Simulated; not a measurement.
# Y3Ga3Mg3, revPBE: a self-consistent calculation at fixed positions

Program: an electronic-structure code (development build), plane waves with its own PAW datasets. The cell is a slab in vacuum. It was generated, and needn't be a real material.

## Input

Lengths are in Å, energies in eV and positions fractional. Keys for the starting density, mixing and convergence are left out.

```yaml
crystal:
  lattice:
    - [12.501544, 0.0, 0.0]
    - [-0.357421, 4.335849, 0.0]
    - [0.0, 0.0, 19.9646312]
  atoms:
    - { symbol: "Y", position: [0.512511, 0.503883, 0.44492683] }
    - { symbol: "Y", position: [0.813012, 0.450749, 0.49313662] }
    - { symbol: "Y", position: [0.093373, 0.503272, 0.43631562] }
    - { symbol: Ga, position: [0.981421, 0.999825, 0.51427409] }
    - { symbol: Ga, position: [0.644718, 0.006408, 0.52179064] }
    - { symbol: Ga, position: [0.319354, 0.463058, 0.52644461] }
    - { symbol: Mg, position: [0.198643, 0.97265, 0.57424708] }
    - { symbol: Mg, position: [0.309868, 0.994738, 0.42575292] }
    - { symbol: Mg, position: [0.427078, 0.995923, 0.56763158] }
kpoints:
  mp_grid: { grid: [2, 4, 1], shift: [0.0, 0.0, 0.0] }
magnetization:
  spin_polarized: false
scf:
  occupations: { method: cold, width: 0.0577 }
  lower_state_search: "off"
hamiltonian:
  pseudopotentials: { kind: paw }
  xc: revpbe
efield:
  axis: 3
  dipole_correction: true
basis:
  ecutwfc: 420
```

## Result

- Free energy: -28695.7801 eV per cell, -3188.4200 eV per atom (its zero depends on the PAW datasets)
- Energy extrapolated to zero smearing: -28695.7808 eV per cell
- Valence electrons: 102
- k-points at the start of the run: 6
- Spin: not polarised

Electrons near each atom are the smooth valence density's integral over a sphere (radii in Å: Y 1.40, Ga 1.40, Mg 1.40). The spheres may overlap, only waves up to 11 Å⁻¹ are summed, and the values aren't ionic charges.

| Atom | Electrons |
|---|---|
| Y 1 | 8.76 |
| Y 2 | 8.74 |
| Y 3 | 8.73 |
| Ga 4 | 11.89 |
| Ga 5 | 11.88 |
| Ga 6 | 12.08 |
| Mg 7 | 8.80 |
| Mg 8 | 8.83 |
| Mg 9 | 8.90 |

Long-wave Fourier components of the smooth valence density, as its integral over the cell times exp(-iG·r), in electrons:

| h k l | d, Å | Re | Im |
|---|---|---|---|
| 0 0 1 | 19.965 | -95.7 | 0.85 |
| 1 0 0 | 12.459 | -7.48 | -17.9 |
| 1 0 1 | 10.570 | 7.21 | 13.6 |
| 1 0 -1 | 10.570 | 5.91 | 16.4 |
| 0 0 2 | 9.982 | 78.8 | -2.43 |
| 1 0 2 | 7.790 | -5.43 | -4.64 |
| 1 0 -2 | 7.790 | -2.68 | -9.91 |
| 0 0 3 | 6.655 | -56.1 | 4.92 |
| 2 0 0 | 6.230 | -1.41 | 5.05 |
| 2 0 1 | 5.947 | -0.10 | -7.45 |
| 2 0 -1 | 5.947 | 2.25 | -2.40 |
| 1 0 3 | 5.870 | 2.69 | -6.41 |
| 1 0 -3 | 5.870 | -1.52 | 0.64 |
| 2 0 2 | 5.285 | 2.00 | 9.14 |

This state isn't known to be the ground state.
